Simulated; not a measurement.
# S8Dy4Cu4, PBE: a self-consistent calculation at fixed positions

Program: an electronic-structure code (development build), plane waves with its own PAW datasets. The cell matches entry 7221516 of the Crystallography Open Database, at 1.039 times its volume per atom.

## Input

Lengths are in Å, energies in eV and positions fractional. Keys for the starting density, mixing and convergence are left out.

```yaml
crystal:
  lattice:
    - [13.596028, 0.0, 0.0]
    - [0.0, 4.030268, 0.0]
    - [0.0, 0.0, 6.354184]
  atoms:
    - { symbol: S, position: [0.2935, 0.25, 0.2308] }
    - { symbol: S, position: [0.2065, 0.75, 0.7308] }
    - { symbol: S, position: [0.7935, 0.25, 0.2692] }
    - { symbol: S, position: [0.7065, 0.75, 0.7692] }
    - { symbol: S, position: [0.4622, 0.25, 0.759] }
    - { symbol: S, position: [0.0378, 0.75, 0.259] }
    - { symbol: S, position: [0.9622, 0.25, 0.741] }
    - { symbol: S, position: [0.5378, 0.75, 0.241] }
    - { symbol: Dy, position: [0.13466, 0.25, 0.49264] }
    - { symbol: Dy, position: [0.36534, 0.75, 0.99264] }
    - { symbol: Dy, position: [0.63466, 0.25, 0.00736] }
    - { symbol: Dy, position: [0.86534, 0.75, 0.50736] }
    - { symbol: Cu, position: [0.4478, 0.25, 0.3885] }
    - { symbol: Cu, position: [0.0522, 0.75, 0.8885] }
    - { symbol: Cu, position: [0.9478, 0.25, 0.1115] }
    - { symbol: Cu, position: [0.5522, 0.75, 0.6115] }
kpoints:
  mp_grid: { grid: [2, 5, 3], shift: [0.0, 0.5, 0.5] }
magnetization:
  spin_polarized: false
scf:
  occupations: { method: fermi_dirac }
  lower_state_search: "off"
hamiltonian:
  pseudopotentials: { kind: paw }
  xc: pbe
basis:
  ecutwfc: 420
```

## Result

- Free energy: -76144.7954 eV per cell, -4759.0497 eV per atom (its zero depends on the PAW datasets)
- Energy extrapolated to zero smearing: -76143.2603 eV per cell
- Valence electrons: 204
- k-points at the start of the run: 12
- Spin: not polarised

Electrons near each atom are the smooth valence density's integral over a sphere (radii in Å: S 1.32, Dy 1.40, Cu 1.40). The spheres may overlap, only waves up to 11 Å⁻¹ are summed, and the values aren't ionic charges.

| Atom | Electrons |
|---|---|
| S 1 | 5.40 |
| S 2 | 5.40 |
| S 3 | 5.40 |
| S 4 | 5.40 |
| S 5 | 5.40 |
| S 6 | 5.40 |
| S 7 | 5.40 |
| S 8 | 5.40 |
| Dy 9 | 17.87 |
| Dy 10 | 17.87 |
| Dy 11 | 17.87 |
| Dy 12 | 17.87 |
| Cu 13 | 18.45 |
| Cu 14 | 18.45 |
| Cu 15 | 18.45 |
| Cu 16 | 18.45 |

Long-wave Fourier components of the smooth valence density, as the integral over the cell of the density times exp(-iG·r), in electrons:

| h k l | d, Å | Re | Im |
|---|---|---|---|
| 2 0 0 | 6.798 | 48.5 | 0.00 |
| 1 0 1 | 5.756 | 3.55 | 0.00 |
| 1 0 -1 | 5.756 | 3.55 | 0.00 |
| 2 0 1 | 4.642 | 24.7 | 0.00 |
| 2 0 -1 | 4.642 | -24.7 | 0.00 |
| 3 0 1 | 3.690 | 74.3 | 0.00 |
| 3 0 -1 | 3.690 | 74.3 | 0.00 |
| 2 1 0 | 3.467 | -4.51 | 0.00 |
| 2 -1 0 | 3.467 | 4.51 | 0.00 |
| 0 1 1 | 3.403 | -41.9 | 0.00 |
| 0 1 -1 | 3.403 | 41.9 | 0.00 |
| 4 0 0 | 3.399 | -24.3 | 0.00 |
| 1 1 1 | 3.301 | 53.5 | 0.00 |
| 1 1 -1 | 3.301 | 53.5 | 0.00 |

This state isn't known to be the ground state. Spin polarisation was switched off, and a magnetic state may lie much lower.
